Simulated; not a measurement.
# Sn2F6, r2SCAN: a self-consistent calculation at fixed positions

Program: an electronic-structure code (development build), plane waves with its own PAW datasets. The cell is a known structure type with other elements put in, then strained and with its atoms displaced. It was generated, and needn't be a real material.

## Input

Lengths are in Å, energies in eV and positions fractional. Keys for the starting density, mixing and convergence are left out.

```yaml
crystal:
  lattice:
    - [5.391057, -0.029835, -0.02911]
    - [-2.721366, 4.679932, 0.015482]
    - [-2.729927, 1.57087, 4.823541]
  atoms:
    - { symbol: Sn, position: [0.938523, 0.97164, 0.977371] }
    - { symbol: Sn, position: [0.45796, 0.473072, 0.463593] }
    - { symbol: F, position: [0.839677, 0.745886, 0.721859] }
    - { symbol: F, position: [0.184903, 0.268523, 0.733298] }
    - { symbol: F, position: [0.583947, 0.080593, 0.757117] }
    - { symbol: F, position: [0.17939, 0.269039, 0.255746] }
    - { symbol: F, position: [0.754928, 0.616278, 0.323555] }
    - { symbol: F, position: [0.380318, 0.885048, 0.260267] }
kpoints:
  mp_grid: { grid: [4, 4, 4], shift: [0.0, 0.0, 0.0] }
magnetization:
  spin_polarized: false
scf:
  occupations: { method: tetrahedron }
  lower_state_search: "off"
hamiltonian:
  pseudopotentials: { kind: paw }
  xc: r2scan
basis:
  ecutwfc: 500
```

## Result

- Free energy: -16934.6860 eV per cell, -2116.8358 eV per atom (its zero depends on the PAW datasets)
- Valence electrons: 70
- k-points at the start of the run: 36
- Spin: not polarised

Electrons near each atom are the smooth valence density's integral over a sphere (radii in Å: Sn 1.40, F 0.96). The spheres may overlap, only waves up to 11 Å⁻¹ are summed, and the values aren't ionic charges.

| Atom | Electrons |
|---|---|
| Sn 1 | 12.61 |
| Sn 2 | 13.53 |
| F 3 | 6.76 |
| F 4 | 6.80 |
| F 5 | 6.80 |
| F 6 | 6.97 |
| F 7 | 6.87 |
| F 8 | 6.72 |

Long-wave Fourier components of the smooth valence density, as its integral over the cell times exp(-iG·r), in electrons:

| h k l | d, Å | Re | Im |
|---|---|---|---|
| 0 0 1 | 4.809 | -4.74 | -0.35 |
| 1 -1 -1 | 4.473 | -2.20 | 2.69 |
| 0 1 0 | 4.438 | 4.12 | -0.67 |
| 1 0 0 | 4.410 | -1.55 | 0.27 |
| 1 0 -1 | 3.922 | 24.8 | -1.75 |
| 0 1 1 | 3.917 | 24.8 | 8.92 |
| 1 -1 0 | 3.915 | 26.2 | 1.03 |
| 1 -1 -2 | 2.872 | 7.77 | -2.85 |
| 0 1 -1 | 2.853 | 13.3 | -6.33 |
| 1 0 1 | 2.836 | 6.73 | 7.16 |
| 1 -2 -1 | 2.707 | 7.33 | -4.77 |
| 2 -1 -1 | 2.695 | 3.28 | 0.97 |
| 1 1 0 | 2.681 | -8.05 | 2.14 |
| 1 0 -2 | 2.461 | 4.16 | 6.79 |

This state isn't known to be the ground state.
